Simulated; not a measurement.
# Ru2B2Ce, r2SCAN: a self-consistent calculation at fixed positions

Program: an electronic-structure code (development build), plane waves with its own PAW datasets. The cell is a known structure type with other elements put in, then strained and with its atoms displaced. It was generated, and needn't be a real material.

## Input

Lengths are in Å, energies in eV and positions fractional. Keys for the starting density, mixing and convergence are left out.

```yaml
crystal:
  lattice:
    - [-0.010165, 4.008077, -0.007768]
    - [3.977601, -0.010165, 0.001738]
    - [1.981684, 2.008046, -4.661216]
  atoms:
    - { symbol: Ru, position: [0.744378, 0.251293, 0.505286] }
    - { symbol: Ru, position: [0.241783, 0.731644, 0.512669] }
    - { symbol: B, position: [0.351115, 0.372386, 0.266235] }
    - { symbol: B, position: [0.657803, 0.62471, 0.721889] }
    - { symbol: Ce, position: [0.003078, 0.997588, 0.001556] }
kpoints:
  mp_grid: { grid: [5, 5, 4], shift: [0.0, 0.5, 0.0] }
magnetization:
  spin_polarized: false
scf:
  occupations: { method: fermi_dirac }
  lower_state_search: standard
hamiltonian:
  pseudopotentials: { kind: paw }
  xc: r2scan
basis:
  ecutwfc: 500
```

## Result

- Free energy: -18686.1666 eV per cell, -3737.2333 eV per atom (its zero depends on the PAW datasets)
- Energy extrapolated to zero smearing: -18686.0913 eV per cell
- Valence electrons: 50
- k-points at the start of the run: 51
- Spin: not polarised

Electrons near each atom are the smooth valence density's integral over a sphere (radii in Å: Ru 1.40, B 1.15, Ce 1.40). The spheres may overlap, only waves up to 11 Å⁻¹ are summed, and the values aren't ionic charges.

| Atom | Electrons |
|---|---|
| Ru 1 | 15.42 |
| Ru 2 | 15.43 |
| B 3 | 2.68 |
| B 4 | 2.81 |
| Ce 5 | 9.32 |

Long-wave Fourier components of the smooth valence density, as its integral over the cell times exp(-iG·r), in electrons:

| h k l | d, Å | Re | Im |
|---|---|---|---|
| 0 0 1 | 4.658 | -18.6 | 1.36 |
| 1 0 1 | 3.687 | 3.82 | -0.21 |
| 1 0 0 | 3.677 | 4.27 | -0.06 |
| 0 1 0 | 3.659 | 2.16 | -0.01 |
| 0 1 1 | 3.657 | 4.79 | -0.07 |
| 1 -1 0 | 2.830 | -11.8 | -0.06 |
| 1 1 1 | 2.816 | -11.7 | -0.76 |
| 1 0 2 | 2.459 | 3.75 | -0.01 |
| 1 0 -1 | 2.450 | 4.02 | -0.18 |
| 0 1 -1 | 2.449 | 5.65 | 0.18 |
| 0 1 2 | 2.447 | 4.20 | 0.13 |
| 1 -1 1 | 2.422 | 18.1 | -1.12 |
| 1 -1 -1 | 2.415 | 17.5 | 0.67 |
| 1 1 2 | 2.412 | 17.8 | -0.30 |

This state isn't known to be the ground state.
